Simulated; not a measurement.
# VC, a composed functional: a self-consistent calculation at fixed positions

Program: an electronic-structure code (development build), plane waves with its own PAW datasets. The cell matches entry 9008764 of the Crystallography Open Database, at 1.093 times its volume per atom.

## Input

Lengths are in Å, energies in eV and positions fractional. Keys for the starting density, mixing and convergence are left out.

```yaml
crystal:
  lattice:
    - [0.0, 2.153712, 2.153712]
    - [2.153712, 0.0, 2.153712]
    - [2.153712, 2.153712, 0.0]
  atoms:
    - { symbol: V, position: [0.0, 0.0, 0.0], spin: 2.0 }
    - { symbol: C, position: [0.5, 0.5, 0.5], spin: 0.0 }
kpoints:
  mp_grid: { grid: [7, 7, 7], shift: [0, 0, 0] }
magnetization:
  spin_polarized: true
scf:
  occupations: { method: methfessel_paxton, width: 0.1407 }
hamiltonian:
  pseudopotentials: { kind: paw }
  xc:
    exchange: pbe
    correlation: pbe
    exx: { coeff: 0.441, omega: 0.281 }
basis:
  ecutwfc: 420
```

## Result

- Free energy: -3162.0347 eV per cell, -1581.0174 eV per atom (its zero depends on the PAW datasets)
- Energy extrapolated to zero smearing: -3162.0348 eV per cell
- Valence electrons: 17
- k-points at the start of the run: 20
- Spin: collinear
- Total spin moment of the cell: about 1.0 μB

Electrons near each atom are the smooth valence density's integral over a sphere (radii in Å: V 1.40, C 1.06). The spheres may overlap, only waves up to 11 Å⁻¹ are summed, and the values aren't ionic charges. The spin moments are the program's own, from other spheres that don't overlap.

| Atom | Electrons | Spin moment, μB |
|---|---|---|
| V 1 | 12.59 | 1.04 |
| C 2 | 3.91 | -0.22 |

Long-wave Fourier components of the smooth valence density, as its integral over the cell times exp(-iG·r), in electrons:

| h k l | d, Å | Re | Im |
|---|---|---|---|
| 0 0 1 | 2.487 | 5.18 | 0.00 |
| 0 1 0 | 2.487 | 5.18 | 0.00 |
| 1 0 0 | 2.487 | 5.18 | 0.00 |
| 1 1 1 | 2.487 | 5.18 | 0.00 |
| 0 1 1 | 2.154 | 7.62 | 0.00 |
| 1 0 1 | 2.154 | 7.48 | 0.00 |
| 1 1 0 | 2.154 | 7.48 | 0.00 |
| 0 1 -1 | 1.523 | 4.22 | 0.00 |
| 1 0 -1 | 1.523 | 4.25 | 0.00 |
| 1 1 2 | 1.523 | 4.25 | 0.00 |
| 1 2 1 | 1.523 | 4.25 | 0.00 |
| 1 -1 0 | 1.523 | 4.25 | 0.00 |
| 2 1 1 | 1.523 | 4.22 | 0.00 |
| 0 1 2 | 1.299 | 2.70 | 0.00 |

This state isn't known to be the ground state.
